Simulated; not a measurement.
# Ba, PBE: a self-consistent calculation at fixed positions

Program: an electronic-structure code (development build), plane waves with its own PAW datasets. The system is an isolated atom, molecule or cluster in a periodic box.

## Input

Lengths are in Å, energies in eV and positions fractional. Keys for the starting density, mixing and convergence are left out.

```yaml
crystal:
  lattice:
    - [6.702446, 0.0, 0.0]
    - [0.0, 8.408337, 0.0]
    - [0.0, 0.0, 8.75119]
  atoms:
    - { symbol: Ba, position: [0.28483, 0.720459, 0.219397] }
kpoints:
  mp_grid: { grid: [1, 1, 1], shift: [0.0, 0.0, 0.0] }
magnetization:
  spin_polarized: false
scf:
  occupations: { method: fermi_dirac }
  lower_state_search: "off"
hamiltonian:
  pseudopotentials: { kind: paw }
  xc: pbe
basis:
  ecutwfc: 420
```

## Result

- Free energy: -5948.4291 eV per cell, -5948.4291 eV per atom (its zero depends on the PAW datasets)
- Energy extrapolated to zero smearing: -5948.4255 eV per cell
- Valence electrons: 10
- k-points at the start of the run: 1
- Spin: not polarised

Electrons near each atom are the smooth valence density's integral over a sphere (radii in Å: Ba 1.40). The spheres may overlap, only waves up to 11 Å⁻¹ are summed, and the values aren't ionic charges.

| Atom | Electrons |
|---|---|
| Ba 1 | 7.18 |

Long-wave Fourier components of the smooth valence density, as its integral over the cell times exp(-iG·r), in electrons:

| h k l | d, Å | Re | Im |
|---|---|---|---|
| 0 0 1 | 8.751 | 1.59 | -8.16 |
| 0 1 0 | 8.408 | -1.51 | 8.03 |
| 1 0 0 | 6.702 | -1.55 | -6.97 |
| 0 1 1 | 6.063 | 6.55 | 2.60 |
| 0 1 -1 | 6.063 | -7.05 | 0.05 |
| 1 0 1 | 5.321 | -6.31 | 0.17 |
| 1 0 -1 | 5.321 | 5.78 | -2.52 |
| 1 1 0 | 5.241 | 6.24 | -0.21 |
| 1 -1 0 | 5.241 | -5.74 | 2.46 |
| 1 1 1 | 4.496 | 0.88 | -5.50 |
| 1 1 -1 | 4.496 | 1.25 | 5.44 |
| 1 -1 1 | 4.496 | 1.17 | 5.45 |
| 1 -1 -1 | 4.496 | -3.14 | -4.61 |
| 0 0 2 | 4.376 | -5.20 | -2.10 |

This state isn't known to be the ground state.
